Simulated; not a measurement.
# Ti2As2, r2SCAN: a self-consistent calculation at fixed positions

Program: an electronic-structure code (development build), plane waves with its own PAW datasets. The cell is a known structure type with other elements put in, at an estimated volume. It was generated, and needn't be a real material.

## Input

Lengths are in Å, energies in eV and positions fractional. Keys for the starting density, mixing and convergence are left out.

```yaml
crystal:
  lattice:
    - [2.87733548, 2.87733548, 0.0]
    - [-2.87733548, 2.87733548, 0.0]
    - [0.0, 0.0, 5.75467096]
  atoms:
    - { symbol: Ti, position: [0.0, 0.0, 0.0], spin: 1.0 }
    - { symbol: Ti, position: [0.5, 0.5, 0.5], spin: 1.0 }
    - { symbol: As, position: [0.5, 0.0, 0.25] }
    - { symbol: As, position: [0.0, 0.5, 0.75] }
kpoints:
  mp_grid: { grid: [5, 5, 3], shift: [0.0, 0.0, 0.0] }
magnetization:
  spin_polarized: true
scf:
  occupations: { method: fermi_dirac }
hamiltonian:
  pseudopotentials: { kind: paw }
  xc: r2scan
basis:
  ecutwfc: 500
```

## Result

- Free energy: -14739.7410 eV per cell, -3684.9352 eV per atom (its zero depends on the PAW datasets)
- Energy extrapolated to zero smearing: -14739.6704 eV per cell
- Valence electrons: 54
- k-points at the start of the run: 12
- Spin: collinear
- Total spin moment of the cell: about 0.6 μB

Electrons near each atom are the smooth valence density's integral over a sphere (radii in Å: Ti 1.40, As 1.40). The spheres may overlap, only waves up to 11 Å⁻¹ are summed, and the values aren't ionic charges. The spin moments are the program's own, from other spheres that don't overlap.

| Atom | Electrons | Spin moment, μB |
|---|---|---|
| Ti 1 | 10.80 | 0.25 |
| Ti 2 | 10.80 | 0.25 |
| As 3 | 14.41 | -0.02 |
| As 4 | 14.41 | -0.02 |

Long-wave Fourier components of the smooth valence density, as its integral over the cell times exp(-iG·r), in electrons:

| h k l | d, Å | Re | Im |
|---|---|---|---|
| 0 1 1 | 3.322 | 15.5 | -21.6 |
| 0 1 -1 | 3.322 | 15.5 | 21.6 |
| 1 0 1 | 3.322 | 15.5 | 21.6 |
| 1 0 -1 | 3.322 | 15.5 | -21.6 |
| 0 0 2 | 2.877 | -5.70 | 0.00 |
| 1 1 0 | 2.877 | -5.70 | 0.00 |
| 1 -1 0 | 2.877 | -5.70 | 0.00 |
| 0 2 0 | 2.035 | 24.5 | 0.00 |
| 1 1 2 | 2.035 | 24.5 | 0.00 |
| 1 1 -2 | 2.035 | 24.5 | 0.00 |
| 1 -1 2 | 2.035 | 24.5 | 0.00 |
| 1 -1 -2 | 2.035 | 24.5 | 0.00 |
| 2 0 0 | 2.035 | 24.5 | 0.00 |
| 0 1 3 | 1.735 | 7.85 | 12.0 |

This state isn't known to be the ground state.
